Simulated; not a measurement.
# Na4H8P4, r2SCAN: a self-consistent calculation at fixed positions

Program: an electronic-structure code (development build), plane waves with its own PAW datasets. The cell is a known structure type with other elements put in, at an estimated volume, with no exact symmetry. It was generated, and needn't be a real material.

## Input

Lengths are in Å, energies in eV and positions fractional. Keys for the starting density, mixing and convergence are left out.

```yaml
crystal:
  lattice:
    - [5.22982945, -0.03707885, 0.06082765]
    - [-0.0485981, 7.0770339, 0.02147055]
    - [0.05861444, 0.01578511, 5.10199688]
  atoms:
    - { symbol: Na, position: [0.567199, 0.869644, 0.012064] }
    - { symbol: Na, position: [0.443001, 0.123793, 0.518944] }
    - { symbol: Na, position: [0.919534, 0.371317, 0.504009] }
    - { symbol: Na, position: [0.07942, 0.632093, 0.014019] }
    - { symbol: H, position: [0.381797, 0.160518, 0.088689] }
    - { symbol: H, position: [0.610782, 0.839134, 0.579436] }
    - { symbol: H, position: [0.109827, 0.663136, 0.578812] }
    - { symbol: H, position: [0.891581, 0.337098, 0.09516] }
    - { symbol: H, position: [0.957112, 0.91578, 0.160148] }
    - { symbol: H, position: [0.049946, 0.089826, 0.657518] }
    - { symbol: H, position: [0.544169, 0.418015, 0.663059] }
    - { symbol: H, position: [0.466801, 0.590839, 0.154409] }
    - { symbol: P, position: [0.057419, 0.128263, 0.998809] }
    - { symbol: P, position: [0.932691, 0.868688, 0.507241] }
    - { symbol: P, position: [0.434334, 0.635258, 0.501127] }
    - { symbol: P, position: [0.562686, 0.381017, 0.991223] }
kpoints:
  mp_grid: { grid: [4, 3, 4], shift: [0.5, 0.0, 0.0] }
magnetization:
  spin_polarized: false
scf:
  occupations: { method: methfessel_paxton, width: 0.016 }
  lower_state_search: "off"
hamiltonian:
  pseudopotentials: { kind: paw }
  xc: r2scan
basis:
  ecutwfc: 500
```

## Result

- Free energy: -9113.3546 eV per cell, -569.5847 eV per atom (its zero depends on the PAW datasets)
- Energy extrapolated to zero smearing: -9113.3546 eV per cell
- Valence electrons: 64
- k-points at the start of the run: 24
- Spin: not polarised

Electrons near each atom are the smooth valence density's integral over a sphere (radii in Å: Na 1.40, H 0.66, P 1.39). The spheres may overlap, only waves up to 11 Å⁻¹ are summed, and the values aren't ionic charges.

| Atom | Electrons |
|---|---|
| Na 1 | 8.32 |
| Na 2 | 8.31 |
| Na 3 | 8.33 |
| Na 4 | 8.31 |
| H 5 | 0.61 |
| H 6 | 0.65 |
| H 7 | 0.63 |
| H 8 | 0.61 |
| H 9 | 0.62 |
| H 10 | 0.62 |
| H 11 | 0.64 |
| H 12 | 0.63 |
| P 13 | 4.55 |
| P 14 | 4.58 |
| P 15 | 4.58 |
| P 16 | 4.56 |

Long-wave Fourier components of the smooth valence density, as its integral over the cell times exp(-iG·r), in electrons:

| h k l | d, Å | Re | Im |
|---|---|---|---|
| 0 1 0 | 7.076 | 0.15 | 0.76 |
| 1 0 0 | 5.228 | -0.71 | 0.65 |
| 0 0 1 | 5.101 | -0.05 | 0.16 |
| 1 -1 0 | 4.234 | -10.5 | 0.35 |
| 1 1 0 | 4.177 | -8.30 | -0.14 |
| 0 1 1 | 4.151 | 1.39 | 11.8 |
| 0 1 -1 | 4.125 | -1.92 | 10.8 |
| 1 0 1 | 3.694 | 0.23 | -2.16 |
| 1 0 -1 | 3.610 | 0.06 | -0.62 |
| 0 2 0 | 3.538 | -1.69 | -0.04 |
| 1 -1 1 | 3.282 | 2.19 | 6.15 |
| 1 1 1 | 3.268 | 0.36 | 5.07 |
| 1 -1 -1 | 3.234 | -0.17 | 5.31 |
| 1 1 -1 | 3.197 | 0.14 | 5.07 |

This state isn't known to be the ground state.
